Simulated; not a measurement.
# CuYbO2, LDA with spin-orbit coupling: a self-consistent calculation at fixed positions

Program: an electronic-structure code (development build), plane waves with its own PAW datasets. The cell is a known structure type with other elements put in, at an estimated volume. It was generated, and needn't be a real material.

## Input

Lengths are in Å, energies in eV and positions fractional. Keys for the starting density, mixing and convergence are left out.

```yaml
crystal:
  lattice:
    - [0.0, 3.10365, 0.0]
    - [2.975587, -1.551825, 0.0]
    - [1.59994, 0.0, -6.142246]
  atoms:
    - { symbol: Cu, position: [0.5, 0.0, 0.5], spin: 1, spin_axis: [0.25207, 0.0, -0.96771] }
    - { symbol: Yb, position: [0.0, 0.0, 0.0], spin: 1, spin_axis: [0.25207, 0.0, -0.96771] }
    - { symbol: O, position: [0.416, 0.832, 0.857] }
    - { symbol: O, position: [0.584, 0.168, 0.143] }
kpoints:
  mp_grid: { grid: [7, 6, 3], shift: [0.5, 0.0, 0.0] }
magnetization:
  noncollinear: true
  spin_orbit: true
scf:
  occupations: { method: fermi_dirac, width: 0.0735 }
hamiltonian:
  pseudopotentials: { kind: paw_fr }
  xc: lda
basis:
  ecutwfc: 420
```

## Result

- Free energy: -21242.4045 eV per cell, -5310.6011 eV per atom (its zero depends on the PAW datasets)
- Energy extrapolated to zero smearing: -21242.3731 eV per cell
- Valence electrons: 55
- k-points at the start of the run: 64
- Spin: spinor wavefunctions
- Total spin moment of the cell: about (0.1, 0.0, -0.8) μB

Electrons near each atom are the smooth valence density's integral over a sphere (radii in Å: Cu 1.40, Yb 1.40, O 0.95). The spheres may overlap, only waves up to 11 Å⁻¹ are summed, and the values aren't ionic charges. The spin moments are the program's own, under a smooth weight round each atom that overlaps its neighbours', so an atom can show some of a neighbour's spin and they needn't add up to the total.

| Atom | Electrons | Spin moment (x, y, z), μB |
|---|---|---|
| Cu 1 | 18.09 | 0.00, 0.00, -0.01 |
| Yb 2 | 23.33 | 0.11, 0.00, -0.59 |
| O 3 | 5.81 | 0.02, 0.00, -0.13 |
| O 4 | 5.81 | 0.02, 0.00, -0.13 |

Long-wave Fourier components of the smooth valence density, as its integral over the cell times exp(-iG·r), in electrons:

| h k l | d, Å | Re | Im |
|---|---|---|---|
| 0 0 1 | 6.142 | 10.9 | 0.00 |
| 0 0 2 | 3.071 | 29.3 | 0.00 |
| 0 1 1 | 2.904 | -1.57 | 0.00 |
| 0 1 0 | 2.880 | 34.6 | 0.00 |
| 1 0 0 | 2.732 | -5.77 | 0.00 |
| 1 -1 0 | 2.732 | -5.77 | 0.00 |
| 1 0 1 | 2.615 | 27.3 | 0.00 |
| 1 -1 -1 | 2.615 | 27.3 | 0.00 |
| 0 1 2 | 2.428 | 19.9 | 0.00 |
| 1 0 -1 | 2.392 | 19.9 | 0.00 |
| 1 -1 1 | 2.392 | 19.9 | 0.00 |
| 0 1 -1 | 2.386 | 8.51 | 0.00 |
| 1 0 2 | 2.175 | 5.26 | 0.00 |
| 1 -1 -2 | 2.175 | 5.26 | 0.00 |

This state isn't known to be the ground state.
